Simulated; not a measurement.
# O8Ga2Ge2, r2SCAN: a self-consistent calculation at fixed positions

Program: an electronic-structure code (development build), plane waves with its own PAW datasets. The cell is a known structure type with other elements put in, at an estimated volume. It was generated, and needn't be a real material.

## Input

Lengths are in Å, energies in eV and positions fractional. Keys for the starting density, mixing and convergence are left out.

```yaml
crystal:
  lattice:
    - [3.535063, 3.522314, 0.0]
    - [3.535063, -3.522314, 0.0]
    - [0.0, 0.0, -6.958625]
  atoms:
    - { symbol: O, position: [0.228, 0.176, 0.813] }
    - { symbol: O, position: [0.772, 0.824, 0.313] }
    - { symbol: O, position: [0.176, 0.228, 0.187] }
    - { symbol: O, position: [0.824, 0.772, 0.687] }
    - { symbol: O, position: [0.612, 0.27, 0.031] }
    - { symbol: O, position: [0.388, 0.73, 0.531] }
    - { symbol: O, position: [0.27, 0.612, 0.969] }
    - { symbol: O, position: [0.73, 0.388, 0.469] }
    - { symbol: Ga, position: [0.186, 0.814, 0.75] }
    - { symbol: Ga, position: [0.814, 0.186, 0.25] }
    - { symbol: Ge, position: [0.316, 0.316, 0.0] }
    - { symbol: Ge, position: [0.684, 0.684, 0.5] }
kpoints:
  mp_grid: { grid: [4, 4, 3], shift: [0.5, 0.5, 0.0] }
magnetization:
  spin_polarized: false
scf:
  occupations: { method: fermi_dirac }
  lower_state_search: "off"
hamiltonian:
  pseudopotentials: { kind: paw }
  xc: r2scan
basis:
  ecutwfc: 500
```

## Result

- Free energy: -20721.3508 eV per cell, -1726.7792 eV per atom (its zero depends on the PAW datasets)
- Energy extrapolated to zero smearing: -20721.1354 eV per cell
- Valence electrons: 102
- k-points at the start of the run: 12
- Spin: not polarised

Electrons near each atom are the smooth valence density's integral over a sphere (radii in Å: O 0.95, Ga 1.40, Ge 1.40). The spheres may overlap, only waves up to 11 Å⁻¹ are summed, and the values aren't ionic charges.

| Atom | Electrons |
|---|---|
| O 1 | 5.96 |
| O 2 | 5.96 |
| O 3 | 5.96 |
| O 4 | 5.96 |
| O 5 | 6.00 |
| O 6 | 6.00 |
| O 7 | 6.00 |
| O 8 | 6.00 |
| Ga 9 | 12.98 |
| Ga 10 | 12.98 |
| Ge 11 | 18.91 |
| Ge 12 | 18.91 |

Long-wave Fourier components of the smooth valence density, as its integral over the cell times exp(-iG·r), in electrons:

| h k l | d, Å | Re | Im |
|---|---|---|---|
| 0 1 0 | 4.990 | -4.19 | 0.00 |
| 1 0 0 | 4.990 | -4.19 | 0.00 |
| 0 1 1 | 4.055 | -22.8 | -30.9 |
| 0 1 -1 | 4.055 | 22.8 | -30.9 |
| 1 0 1 | 4.055 | 22.8 | -30.9 |
| 1 0 -1 | 4.055 | -22.8 | -30.9 |
| 1 1 0 | 3.535 | 3.64 | 0.00 |
| 1 -1 0 | 3.522 | 15.0 | 0.00 |
| 0 0 2 | 3.479 | 5.59 | 0.00 |
| 1 1 1 | 3.152 | 0.00 | 22.6 |
| 1 1 -1 | 3.152 | 0.00 | 22.6 |
| 1 -1 1 | 3.143 | 15.6 | 0.00 |
| 1 -1 -1 | 3.143 | -15.6 | 0.00 |
| 0 1 2 | 2.854 | -25.2 | -0.20 |

This state isn't known to be the ground state.
